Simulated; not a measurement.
# Cl6Rb2V2, r2SCAN +U: a self-consistent calculation at fixed positions

Program: an electronic-structure code (development build), plane waves with its own PAW datasets. The cell is a known structure type with other elements put in, at an estimated volume. It was generated, and needn't be a real material.

## Input

Lengths are in Å, energies in eV and positions fractional. Keys for the starting density, mixing and convergence are left out.

```yaml
crystal:
  lattice:
    - [3.60285157, 6.24031757, 0.0]
    - [-3.60285157, 6.24031757, 0.0]
    - [0.0, 0.0, 6.00458639]
  atoms:
    - { symbol: Cl, position: [0.159, 0.159, 0.25] }
    - { symbol: Cl, position: [0.841, 0.318, 0.75] }
    - { symbol: Cl, position: [0.682, 0.159, 0.25] }
    - { symbol: Cl, position: [0.841, 0.841, 0.75] }
    - { symbol: Cl, position: [0.159, 0.682, 0.25] }
    - { symbol: Cl, position: [0.318, 0.841, 0.75] }
    - { symbol: Rb, position: [0.3333, 0.3334, 0.75] }
    - { symbol: Rb, position: [0.6666, 0.6667, 0.25] }
    - { symbol: V, position: [0.0, 0.0, 0.0], spin: 2.0 }
    - { symbol: V, position: [0.0, 0.0, 0.5], spin: -2.0 }
kpoints:
  mp_grid: { grid: [3, 3, 3], shift: [0.0, 0.0, 0.5] }
magnetization:
  spin_polarized: true
scf:
  occupations: { method: fermi_dirac }
  lower_state_search: "off"
hamiltonian:
  pseudopotentials: { kind: paw }
  xc: r2scan
  hubbard:
    projectors: all-electron-ortho-atomic
    sites: [{ species: V, l: d, u_eff: 6.7 }]
basis:
  ecutwfc: 500
```

## Result

- Free energy: -18907.1125 eV per cell, -1890.7113 eV per atom (its zero depends on the PAW datasets)
- Energy extrapolated to zero smearing: -18907.1125 eV per cell
- Valence electrons: 86
- k-points at the start of the run: 10
- Spin: collinear
- Total spin moment of the cell: about 0.0 μB

Electrons near each atom are the smooth valence density's integral over a sphere (radii in Å: Cl 1.28, Rb 1.40, V 1.40). The spheres may overlap, only waves up to 11 Å⁻¹ are summed, and the values aren't ionic charges. The spin moments are the program's own, from other spheres that don't overlap.

| Atom | Electrons | Spin moment, μB |
|---|---|---|
| Cl 1 | 6.31 | 0.00 |
| Cl 2 | 6.31 | 0.00 |
| Cl 3 | 6.31 | 0.00 |
| Cl 4 | 6.31 | 0.00 |
| Cl 5 | 6.31 | 0.00 |
| Cl 6 | 6.31 | 0.00 |
| Rb 7 | 7.43 | 0.00 |
| Rb 8 | 7.43 | 0.00 |
| V 9 | 11.92 | 2.54 |
| V 10 | 11.92 | -2.54 |

Long-wave Fourier components of the smooth valence density, as its integral over the cell times exp(-iG·r), in electrons:

| h k l | d, Å | Re | Im |
|---|---|---|---|
| 0 1 0 | 6.240 | 23.6 | 0.00 |
| 1 0 0 | 6.240 | 23.6 | 0.00 |
| 1 1 0 | 6.240 | 23.6 | 0.00 |
| 0 1 1 | 4.327 | 2.31 | 0.00 |
| 0 1 -1 | 4.327 | -2.31 | 0.00 |
| 1 0 1 | 4.327 | 2.31 | 0.00 |
| 1 0 -1 | 4.327 | -2.31 | 0.00 |
| 1 1 1 | 4.327 | -2.31 | 0.00 |
| 1 1 -1 | 4.327 | 2.31 | 0.00 |
| 1 -1 0 | 3.603 | 20.0 | 0.01 |
| 1 2 0 | 3.603 | 20.0 | 0.00 |
| 2 1 0 | 3.603 | 20.0 | 0.00 |
| 0 2 0 | 3.120 | 1.61 | 0.00 |
| 2 0 0 | 3.120 | 1.61 | 0.00 |

This state isn't known to be the ground state.
